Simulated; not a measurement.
# Ca4Ga4Pt4, r2SCAN: a self-consistent calculation at fixed positions

Program: an electronic-structure code (development build), plane waves with its own PAW datasets. The cell is disordered. It was generated, and needn't be a real material.

## Input

Lengths are in Å, energies in eV and positions fractional. Keys for the starting density, mixing and convergence are left out.

```yaml
crystal:
  lattice:
    - [6.350637, -0.153774, 0.682148]
    - [-0.227402, 5.886152, 0.215137]
    - [0.643841, 0.223682, 6.909063]
  atoms:
    - { symbol: Ca, position: [0.157432, 0.413975, 0.946192] }
    - { symbol: Ca, position: [0.09304, 0.917552, 0.811325] }
    - { symbol: Ca, position: [0.351797, 0.003232, 0.143813] }
    - { symbol: Ca, position: [0.482492, 0.17609, 0.523181] }
    - { symbol: Ga, position: [0.78703, 0.765701, 0.156082] }
    - { symbol: Ga, position: [0.788073, 0.637145, 0.678686] }
    - { symbol: Ga, position: [0.738246, 0.320589, 0.160245] }
    - { symbol: Ga, position: [0.412658, 0.538988, 0.217692] }
    - { symbol: Pt, position: [0.086982, 0.393133, 0.521337] }
    - { symbol: Pt, position: [0.417032, 0.653233, 0.590599] }
    - { symbol: Pt, position: [0.917698, 0.008997, 0.412393] }
    - { symbol: Pt, position: [0.716386, 0.164706, 0.831804] }
kpoints:
  mp_grid: { grid: [3, 3, 3], shift: [0.0, 0.0, 0.0] }
magnetization:
  spin_polarized: false
scf:
  occupations: { method: fermi_dirac }
  lower_state_search: "off"
hamiltonian:
  pseudopotentials: { kind: paw }
  xc: r2scan
basis:
  ecutwfc: 500
```

## Result

- Free energy: -72598.3122 eV per cell, -6049.8594 eV per atom (its zero depends on the PAW datasets)
- Energy extrapolated to zero smearing: -72598.2137 eV per cell
- Valence electrons: 164
- k-points at the start of the run: 14
- Spin: not polarised

Electrons near each atom are the smooth valence density's integral over a sphere (radii in Å: Ca 1.40, Ga 1.40, Pt 1.40). The spheres may overlap, only waves up to 11 Å⁻¹ are summed, and the values aren't ionic charges.

| Atom | Electrons |
|---|---|
| Ca 1 | 8.55 |
| Ca 2 | 8.62 |
| Ca 3 | 8.55 |
| Ca 4 | 8.62 |
| Ga 5 | 12.00 |
| Ga 6 | 11.96 |
| Ga 7 | 12.19 |
| Ga 8 | 12.21 |
| Pt 9 | 16.98 |
| Pt 10 | 17.03 |
| Pt 11 | 16.93 |
| Pt 12 | 16.93 |

Long-wave Fourier components of the smooth valence density, as the integral over the cell of the density times exp(-iG·r), in electrons:

| h k l | d, Å | Re | Im |
|---|---|---|---|
| 0 0 1 | 6.785 | -17.2 | 0.97 |
| 1 0 0 | 6.246 | 3.12 | 16.5 |
| 0 1 0 | 5.866 | -8.31 | -6.21 |
| 1 0 1 | 5.143 | -4.88 | 15.9 |
| 0 1 1 | 4.620 | 5.93 | -6.00 |
| 1 -1 0 | 4.441 | 6.14 | 20.1 |
| 0 1 -1 | 4.275 | 6.26 | -2.99 |
| 1 0 -1 | 4.192 | -5.65 | 4.97 |
| 1 1 0 | 4.129 | 14.4 | 9.02 |
| 1 -1 1 | 3.869 | -11.2 | -32.7 |
| 1 1 1 | 3.866 | 0.92 | -2.01 |
| 1 -1 -1 | 3.579 | -11.6 | -4.62 |
| 0 0 2 | 3.392 | -2.16 | -21.8 |
| 1 0 2 | 3.272 | 11.6 | 3.08 |

This state isn't known to be the ground state.
